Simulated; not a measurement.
# Al3N3, a composed functional: a self-consistent calculation at fixed positions

Program: an electronic-structure code (development build), plane waves with its own PAW datasets. The cell is a known structure type with other elements put in, at an estimated volume. It was generated, and needn't be a real material.

## Input

Lengths are in Å, energies in eV and positions fractional. Keys for the starting density, mixing and convergence are left out.

```yaml
crystal:
  lattice:
    - [5.019742, 0.0, 0.0]
    - [-2.509871, 4.347226, 0.0]
    - [0.0, 0.0, 2.812253]
  atoms:
    - { symbol: Al, position: [0.3333, 0.6667, 0.5] }
    - { symbol: Al, position: [0.6667, 0.3333, 0.5] }
    - { symbol: Al, position: [0.0, 0.0, 0.0] }
    - { symbol: "N", position: [0.3928, 0.0, 0.0] }
    - { symbol: "N", position: [0.6072, 0.6072, 0.0] }
    - { symbol: "N", position: [0.0, 0.3928, 0.0] }
kpoints:
  mp_grid: { grid: [4, 4, 6], shift: [0.0, 0.0, 0.5] }
magnetization:
  spin_polarized: false
scf:
  occupations: { method: fermi_dirac }
  lower_state_search: "off"
hamiltonian:
  pseudopotentials: { kind: paw }
  xc: { exchange: slater, correlation: lda }
basis:
  ecutwfc: 420
```

## Result

- Free energy: -2664.2914 eV per cell, -444.0486 eV per atom (its zero depends on the PAW datasets)
- Energy extrapolated to zero smearing: -2664.2657 eV per cell
- Valence electrons: 24
- k-points at the start of the run: 21
- Spin: not polarised

Electrons near each atom are the smooth valence density's integral over a sphere (radii in Å: Al 1.40, N 1.02). The spheres may overlap, only waves up to 11 Å⁻¹ are summed, and the values aren't ionic charges.

| Atom | Electrons |
|---|---|
| Al 1 | 2.83 |
| Al 2 | 2.83 |
| Al 3 | 2.72 |
| N 4 | 4.97 |
| N 5 | 4.97 |
| N 6 | 4.97 |

Long-wave Fourier components of the smooth valence density, as its integral over the cell times exp(-iG·r), in electrons:

| h k l | d, Å | Re | Im |
|---|---|---|---|
| 0 1 0 | 4.347 | -2.46 | 0.00 |
| 1 0 0 | 4.347 | -2.46 | 0.00 |
| 1 -1 0 | 4.347 | -2.46 | 0.00 |
| 0 0 1 | 2.812 | 9.80 | 0.00 |
| 1 1 0 | 2.510 | -3.46 | -6.64 |
| 2 -1 0 | 2.510 | -3.46 | 6.64 |
| 1 -2 0 | 2.510 | -3.46 | -6.64 |
| 0 1 1 | 2.361 | -1.34 | 0.00 |
| 0 1 -1 | 2.361 | -1.34 | 0.00 |
| 1 0 1 | 2.361 | -1.34 | 0.00 |
| 1 0 -1 | 2.361 | -1.34 | 0.00 |
| 1 -1 1 | 2.361 | -1.34 | 0.00 |
| 1 -1 -1 | 2.361 | -1.34 | 0.00 |
| 0 2 0 | 2.174 | 3.44 | 0.00 |

This state isn't known to be the ground state.
